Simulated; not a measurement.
# Au2MoB4, r2SCAN: a self-consistent calculation at fixed positions

Program: an electronic-structure code (development build), plane waves with its own PAW datasets. The cell is a known structure type with other elements put in, at an estimated volume. It was generated, and needn't be a real material.

## Input

Lengths are in Å, energies in eV and positions fractional. Keys for the starting density, mixing and convergence are left out.

```yaml
crystal:
  lattice:
    - [0.0, 0.0, 3.20493821]
    - [3.26971646, 0.0, 0.0]
    - [1.63485823, 6.6742991, -1.6024691]
  atoms:
    - { symbol: Au, position: [0.18, 0.82, 0.36] }
    - { symbol: Au, position: [0.82, 0.18, 0.64] }
    - { symbol: Mo, position: [0.5, 0.0, 0.0] }
    - { symbol: B, position: [0.375, 0.625, 0.75] }
    - { symbol: B, position: [0.625, 0.375, 0.25] }
    - { symbol: B, position: [0.944, 0.556, 0.888] }
    - { symbol: B, position: [0.056, 0.444, 0.112] }
kpoints:
  mp_grid: { grid: [6, 6, 3], shift: [0.0, 0.0, 0.0] }
magnetization:
  spin_polarized: false
scf:
  occupations: { method: tetrahedron }
  lower_state_search: "off"
hamiltonian:
  pseudopotentials: { kind: paw }
  xc: r2scan
basis:
  ecutwfc: 500
```

## Result

- Free energy: -31916.5323 eV per cell, -4559.5046 eV per atom (its zero depends on the PAW datasets)
- Valence electrons: 64
- k-points at the start of the run: 56
- Spin: not polarised

Electrons near each atom are the smooth valence density's integral over a sphere (radii in Å: Au 1.40, Mo 1.40, B 1.15). The spheres may overlap, only waves up to 11 Å⁻¹ are summed, and the values aren't ionic charges.

| Atom | Electrons |
|---|---|
| Au 1 | 18.17 |
| Au 2 | 18.17 |
| Mo 3 | 13.09 |
| B 4 | 3.08 |
| B 5 | 3.08 |
| B 6 | 3.66 |
| B 7 | 3.66 |

Long-wave Fourier components of the smooth valence density, as its integral over the cell times exp(-iG·r), in electrons:

| h k l | d, Å | Re | Im |
|---|---|---|---|
| 0 0 1 | 6.674 | -5.58 | 0.00 |
| 0 0 2 | 3.337 | 1.22 | 0.00 |
| 0 1 0 | 3.176 | 13.6 | 0.00 |
| 0 1 1 | 3.176 | 13.6 | 0.00 |
| 1 0 0 | 3.116 | 3.02 | 0.00 |
| 1 0 -1 | 3.116 | 3.02 | 0.00 |
| 0 1 2 | 2.635 | -13.1 | 0.00 |
| 0 1 -1 | 2.635 | -13.1 | 0.00 |
| 1 0 1 | 2.601 | -23.6 | 0.00 |
| 1 0 -2 | 2.601 | -23.6 | 0.00 |
| 1 1 0 | 2.289 | 11.7 | 0.00 |
| 1 -1 -1 | 2.289 | 11.7 | 0.00 |
| 0 0 3 | 2.225 | 19.0 | 0.00 |
| 1 1 1 | 2.165 | -16.3 | 0.00 |

This state isn't known to be the ground state.
